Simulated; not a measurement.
# Yb2Se4, PBE: a self-consistent calculation at fixed positions

Program: an electronic-structure code (development build), plane waves with its own PAW datasets. The cell is a known structure type with other elements put in, at an estimated volume. It was generated, and needn't be a real material.

## Input

Lengths are in Å, energies in eV and positions fractional. Keys for the starting density, mixing and convergence are left out.

```yaml
crystal:
  lattice:
    - [-2.46741978, 3.81569066, 4.33055191]
    - [4.93483956, 0.0, 0.0]
    - [2.46741978, 3.81569066, -4.33055191]
  atoms:
    - { symbol: Yb, position: [0.79, 0.54, 0.71] }
    - { symbol: Yb, position: [0.21, 0.46, 0.29] }
    - { symbol: Se, position: [0.23, 0.17, 0.89] }
    - { symbol: Se, position: [0.61, 0.17, 0.27] }
    - { symbol: Se, position: [0.77, 0.83, 0.11] }
    - { symbol: Se, position: [0.39, 0.83, 0.73] }
kpoints:
  mp_grid: { grid: [3, 4, 3], shift: [0.0, 0.0, 0.0] }
magnetization:
  spin_polarized: false
scf:
  occupations: { method: gaussian, width: 0.0126 }
  lower_state_search: "off"
hamiltonian:
  pseudopotentials: { kind: paw }
  xc: pbe
basis:
  ecutwfc: 420
```

## Result

- Free energy: -49469.9028 eV per cell, -8244.9838 eV per atom (its zero depends on the PAW datasets)
- Energy extrapolated to zero smearing: -49469.9022 eV per cell
- Valence electrons: 112
- k-points at the start of the run: 14
- Spin: not polarised

Electrons near each atom are the smooth valence density's integral over a sphere (radii in Å: Yb 1.40, Se 1.40). The spheres may overlap, only waves up to 11 Å⁻¹ are summed, and the values aren't ionic charges.

| Atom | Electrons |
|---|---|
| Yb 1 | 21.85 |
| Yb 2 | 21.85 |
| Se 3 | 14.80 |
| Se 4 | 14.80 |
| Se 5 | 14.80 |
| Se 6 | 14.80 |

Long-wave Fourier components of the smooth valence density, as its integral over the cell times exp(-iG·r), in electrons:

| h k l | d, Å | Re | Im |
|---|---|---|---|
| 0 0 1 | 5.726 | 7.88 | 0.00 |
| 1 0 0 | 5.726 | -7.88 | 0.00 |
| 1 0 -1 | 4.331 | 5.98 | 0.00 |
| 0 1 0 | 4.288 | -12.3 | 0.00 |
| 1 -1 -1 | 4.288 | -12.3 | 0.00 |
| 1 0 1 | 3.816 | -0.73 | 0.00 |
| 0 1 -1 | 2.994 | 29.3 | 0.00 |
| 1 1 0 | 2.994 | -29.3 | 0.00 |
| 1 -1 -2 | 2.994 | 29.2 | 0.00 |
| 2 -1 -1 | 2.994 | -29.2 | 0.00 |
| 0 0 2 | 2.863 | -44.5 | 0.00 |
| 2 0 0 | 2.863 | -44.5 | 0.00 |
| 0 1 2 | 2.850 | 45.7 | 0.00 |
| 1 1 1 | 2.850 | 45.7 | 0.00 |

This state isn't known to be the ground state.
